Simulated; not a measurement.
# Ag2Fe2Sn4, HSE06: a self-consistent calculation at fixed positions

Program: an electronic-structure code (development build), plane waves with its own PAW datasets. The cell is a known structure type with other elements put in, at an estimated volume. It was generated, and needn't be a real material.

## Input

Lengths are in Å, energies in eV and positions fractional. Keys for the starting density, mixing and convergence are left out.

```yaml
crystal:
  lattice:
    - [0.0, 5.594327, 0.0]
    - [5.594327, 0.0, 0.0]
    - [2.797163, 2.797163, -5.498241]
  atoms:
    - { symbol: Ag, position: [0.0, 0.0, 0.0] }
    - { symbol: Ag, position: [0.75, 0.25, 0.5] }
    - { symbol: Fe, position: [0.5, 0.5, 0.0] }
    - { symbol: Fe, position: [0.25, 0.75, 0.5] }
    - { symbol: Sn, position: [0.375, 0.395, 0.75] }
    - { symbol: Sn, position: [0.605, 0.125, 0.25] }
    - { symbol: Sn, position: [0.875, 0.855, 0.75] }
    - { symbol: Sn, position: [0.145, 0.625, 0.25] }
kpoints:
  mp_grid: { grid: [2, 2, 2], shift: [0, 0, 0] }
magnetization:
  spin_polarized: false
scf:
  occupations: { method: fermi_dirac }
hamiltonian:
  pseudopotentials: { kind: paw }
  xc: hse06
basis:
  ecutwfc: 420
```

## Result

The hybrid ran on the mesh above. Its free energy and density were then corrected to a 4×4×4 mesh, by adding the change that a PBE run showed between the two meshes.

- Free energy: -48246.9892 eV per cell, -6030.8736 eV per atom (its zero depends on the PAW datasets)
- Valence electrons: 126
- k-points at the start of the run: 4
- Spin: not polarised

Electrons near each atom are the smooth valence density's integral over a sphere (radii in Å: Ag 1.40, Fe 1.40, Sn 1.40). The spheres may overlap, only waves up to 11 Å⁻¹ are summed, and the values aren't ionic charges.

| Atom | Electrons |
|---|---|
| Ag 1 | 18.48 |
| Ag 2 | 18.48 |
| Fe 3 | 16.18 |
| Fe 4 | 16.18 |
| Sn 5 | 12.62 |
| Sn 6 | 12.62 |
| Sn 7 | 12.62 |
| Sn 8 | 12.62 |

Long-wave Fourier components of the smooth valence density, as its integral over the cell times exp(-iG·r), in electrons:

| h k l | d, Å | Re | Im |
|---|---|---|---|
| 0 1 0 | 4.986 | 0.05 | -0.05 |
| 0 1 1 | 4.986 | 0.05 | 0.05 |
| 1 0 0 | 4.986 | 0.05 | 0.05 |
| 1 0 1 | 4.986 | 0.05 | -0.05 |
| 1 -1 1 | 3.211 | 50.3 | 34.1 |
| 1 -1 -1 | 3.211 | 50.3 | -34.1 |
| 1 1 0 | 3.211 | 50.3 | 34.1 |
| 1 1 2 | 3.211 | 50.3 | -34.1 |
| 0 1 2 | 3.066 | 2.54 | -2.54 |
| 0 1 -1 | 3.066 | 2.54 | 2.54 |
| 1 0 2 | 3.066 | 2.54 | 2.54 |
| 1 0 -1 | 3.066 | 2.54 | -2.54 |
| 0 2 1 | 2.797 | 15.9 | 0.00 |
| 2 0 1 | 2.797 | 15.9 | 0.00 |

This state isn't known to be the ground state.
